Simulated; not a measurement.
# Co2FeGe, LDA: a self-consistent calculation at fixed positions

Program: an electronic-structure code (development build), plane waves with its own PAW datasets. The cell is a known structure type with other elements put in, at an estimated volume. It was generated, and needn't be a real material.

## Input

Lengths are in Å, energies in eV and positions fractional. Keys for the starting density, mixing and convergence are left out.

```yaml
crystal:
  lattice:
    - [0.0, 2.92625743, 2.92625743]
    - [2.92625743, 0.0, 2.92625743]
    - [2.92625743, 2.92625743, 0.0]
  atoms:
    - { symbol: Co, position: [0.0, 0.0, 0.0], spin: 2.89, spin_axis: [-0.84316, -0.2201, 0.49056] }
    - { symbol: Fe, position: [0.25, 0.25, 0.25], spin: 3.86, spin_axis: [0.53604, 0.71901, 0.44237] }
    - { symbol: Ge, position: [0.5, 0.5, 0.5] }
    - { symbol: Co, position: [0.75, 0.75, 0.75], spin: 2.89, spin_axis: [-0.1039, 0.99387, -0.03782] }
kpoints:
  mp_grid: { grid: [5, 5, 5], shift: [0.0, 0.0, 0.0] }
magnetization:
  noncollinear: true
  spin_orbit: false
scf:
  occupations: { method: methfessel_paxton, width: 0.0624 }
hamiltonian:
  pseudopotentials: { kind: paw }
  xc: lda
basis:
  ecutwfc: 420
```

## Result

The moments were held by a constraint that the input above leaves out: spin_locking {"lock_directions": true}.

- Free energy: -18760.5434 eV per cell, -4690.1358 eV per atom (its zero depends on the PAW datasets)
- Energy extrapolated to zero smearing: -18760.5430 eV per cell
- Valence electrons: 64
- k-points at the start of the run: 14
- Spin: spinor wavefunctions
- Total spin moment of the cell: about (1.0, 2.1, 0.8) μB

Electrons near each atom are the smooth valence density's integral over a sphere (radii in Å: Co 1.39, Fe 1.40, Ge 1.40). The spheres may overlap, only waves up to 11 Å⁻¹ are summed, and the values aren't ionic charges. The spin moments are the program's own, under a smooth weight round each atom that overlaps its neighbours', so an atom can show some of a neighbour's spin and they needn't add up to the total.

| Atom | Electrons | Spin moment (x, y, z), μB |
|---|---|---|
| Co 1 | 16.90 | 0.00, 0.01, 0.00 |
| Fe 2 | 15.99 | 1.02, 1.37, 0.84 |
| Ge 3 | 13.36 | -0.01, -0.02, -0.01 |
| Co 4 | 16.98 | -0.08, 0.77, -0.03 |

Long-wave Fourier components of the smooth valence density, as the integral over the cell of the density times exp(-iG·r), in electrons:

| h k l | d, Å | Re | Im |
|---|---|---|---|
| 0 0 1 | 3.379 | 3.05 | 1.16 |
| 0 1 0 | 3.379 | 3.05 | 1.16 |
| 1 0 0 | 3.379 | 3.05 | 1.16 |
| 1 1 1 | 3.379 | 3.05 | -1.16 |
| 0 1 1 | 2.926 | -1.75 | 0.00 |
| 1 0 1 | 2.926 | -1.75 | 0.00 |
| 1 1 0 | 2.926 | -1.75 | 0.00 |
| 0 1 -1 | 2.069 | 35.8 | 0.00 |
| 1 0 -1 | 2.069 | 35.8 | 0.00 |
| 1 1 2 | 2.069 | 35.8 | 0.00 |
| 1 2 1 | 2.069 | 35.8 | 0.00 |
| 1 -1 0 | 2.069 | 35.8 | 0.00 |
| 2 1 1 | 2.069 | 35.8 | 0.00 |
| 0 1 2 | 1.765 | 1.94 | -1.16 |
